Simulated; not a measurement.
# Os2B4, a composed functional: a self-consistent calculation at fixed positions

Program: an electronic-structure code (development build), plane waves with its own PAW datasets. The cell is strained, with displaced atoms. It was generated, and needn't be a real material.

## Input

Lengths are in Å, energies in eV and positions fractional. Keys for the starting density, mixing and convergence are left out.

```yaml
crystal:
  lattice:
    - [4.748016, -0.015055, -0.017846]
    - [-0.009231, 2.989003, -0.00633]
    - [-0.015606, -0.009027, 4.148614]
  atoms:
    - { symbol: Os, position: [0.250656, 0.21872, 0.160972] }
    - { symbol: Os, position: [0.74854, 0.751411, 0.837686] }
    - { symbol: B, position: [0.066388, 0.250156, 0.649279] }
    - { symbol: B, position: [0.465834, 0.24178, 0.620165] }
    - { symbol: B, position: [0.561408, 0.782899, 0.362103] }
    - { symbol: B, position: [0.932299, 0.756322, 0.375202] }
kpoints:
  mp_grid: { grid: [4, 6, 4], shift: [0.5, 0.5, 0.5] }
magnetization:
  spin_polarized: false
scf:
  occupations: { method: fermi_dirac, width: 0.019 }
  lower_state_search: "off"
hamiltonian:
  pseudopotentials: { kind: paw }
  xc: { exchange: { rpw86: 0.89, rpbe: 0.11 }, correlation: lyp }
basis:
  ecutwfc: 420
```

## Result

- Free energy: -23512.0677 eV per cell, -3918.6779 eV per atom (its zero depends on the PAW datasets)
- Energy extrapolated to zero smearing: -23512.0669 eV per cell
- Valence electrons: 44
- k-points at the start of the run: 48
- Spin: not polarised

Electrons near each atom are the smooth valence density's integral over a sphere (radii in Å: Os 1.40, B 1.15). The spheres may overlap, only waves up to 11 Å⁻¹ are summed, and the values aren't ionic charges.

| Atom | Electrons |
|---|---|
| Os 1 | 15.16 |
| Os 2 | 15.26 |
| B 3 | 3.19 |
| B 4 | 3.34 |
| B 5 | 3.42 |
| B 6 | 3.28 |

Long-wave Fourier components of the smooth valence density, as the integral over the cell of the density times exp(-iG·r), in electrons:

| h k l | d, Å | Re | Im |
|---|---|---|---|
| 1 0 0 | 4.748 | -0.35 | 0.36 |
| 0 0 1 | 4.149 | 6.92 | 0.10 |
| 1 0 -1 | 3.136 | 14.7 | -0.45 |
| 1 0 1 | 3.112 | -14.3 | -0.13 |
| 0 1 0 | 2.989 | 2.31 | 0.17 |
| 1 -1 0 | 2.537 | 16.0 | -1.34 |
| 1 1 0 | 2.522 | -16.4 | -1.27 |
| 0 1 -1 | 2.430 | 9.61 | 1.27 |
| 0 1 1 | 2.420 | -8.45 | -1.30 |
| 2 0 0 | 2.374 | -10.9 | -0.32 |
| 1 -1 -1 | 2.164 | 6.49 | -0.53 |
| 1 -1 1 | 2.164 | 4.42 | -0.31 |
| 1 1 -1 | 2.163 | -4.34 | -0.81 |
| 1 1 1 | 2.148 | -6.06 | -0.75 |

This state isn't known to be the ground state.
